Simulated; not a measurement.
# Zr3Os4, r2SCAN: a self-consistent calculation at fixed positions

Program: an electronic-structure code (development build), plane waves with its own PAW datasets. The cell is a crystal's, with a point defect. It was generated, and needn't be a real material.

## Input

Lengths are in Å, energies in eV and positions fractional. Keys for the starting density, mixing and convergence are left out.

```yaml
crystal:
  lattice:
    - [6.392194, 3.245814, 0.063918]
    - [-0.006223, 6.504073, 0.07098]
    - [0.014214, 0.03549, 3.170555]
  atoms:
    - { symbol: Zr, position: [0.224649, 0.161822, 0.43752] }
    - { symbol: Zr, position: [0.276313, 0.601884, 0.549475] }
    - { symbol: Zr, position: [0.758717, 0.874892, 0.524046] }
    - { symbol: Os, position: [0.013051, 0.967461, 0.998059] }
    - { symbol: Os, position: [0.979195, 0.517877, 0.981113] }
    - { symbol: Os, position: [0.479604, 0.264306, 0.986114] }
    - { symbol: Os, position: [0.50123, 0.765098, 0.971182] }
kpoints:
  mp_grid: { grid: [3, 3, 6], shift: [0.5, 0.0, 0.0] }
magnetization:
  spin_polarized: false
scf:
  occupations: { method: fermi_dirac, width: 0.1252 }
  lower_state_search: "off"
hamiltonian:
  pseudopotentials: { kind: paw }
  xc: r2scan
basis:
  ecutwfc: 500
```

## Result

- Free energy: -58173.9669 eV per cell, -8310.5667 eV per atom (its zero depends on the PAW datasets)
- Energy extrapolated to zero smearing: -58173.8123 eV per cell
- Valence electrons: 100
- k-points at the start of the run: 28
- Spin: not polarised

Electrons near each atom are the smooth valence density's integral over a sphere (radii in Å: Zr 1.40, Os 1.40). The spheres may overlap, only waves up to 11 Å⁻¹ are summed, and the values aren't ionic charges.

| Atom | Electrons |
|---|---|
| Zr 1 | 10.34 |
| Zr 2 | 10.52 |
| Zr 3 | 10.43 |
| Os 4 | 14.90 |
| Os 5 | 14.94 |
| Os 6 | 15.03 |
| Os 7 | 14.82 |

Long-wave Fourier components of the smooth valence density, as its integral over the cell times exp(-iG·r), in electrons:

| h k l | d, Å | Re | Im |
|---|---|---|---|
| 1 0 0 | 6.395 | 0.44 | -10.8 |
| 0 1 0 | 5.801 | 3.99 | 8.69 |
| 1 1 0 | 5.792 | -8.77 | 9.03 |
| 1 -1 0 | 3.569 | 9.80 | 2.84 |
| 2 1 0 | 3.562 | -3.72 | -6.66 |
| 1 2 0 | 3.251 | 19.5 | 1.25 |
| 2 0 0 | 3.198 | 19.5 | 4.10 |
| 0 0 1 | 3.170 | 20.1 | 4.36 |
| 0 2 0 | 2.901 | -1.64 | 0.14 |
| 2 2 0 | 2.896 | 0.42 | 9.07 |
| 1 0 1 | 2.850 | -1.45 | 2.27 |
| 1 0 -1 | 2.830 | 1.10 | 5.74 |
| 1 1 1 | 2.809 | 0.00 | -2.03 |
| 0 1 1 | 2.800 | -6.55 | -2.72 |

This state isn't known to be the ground state.
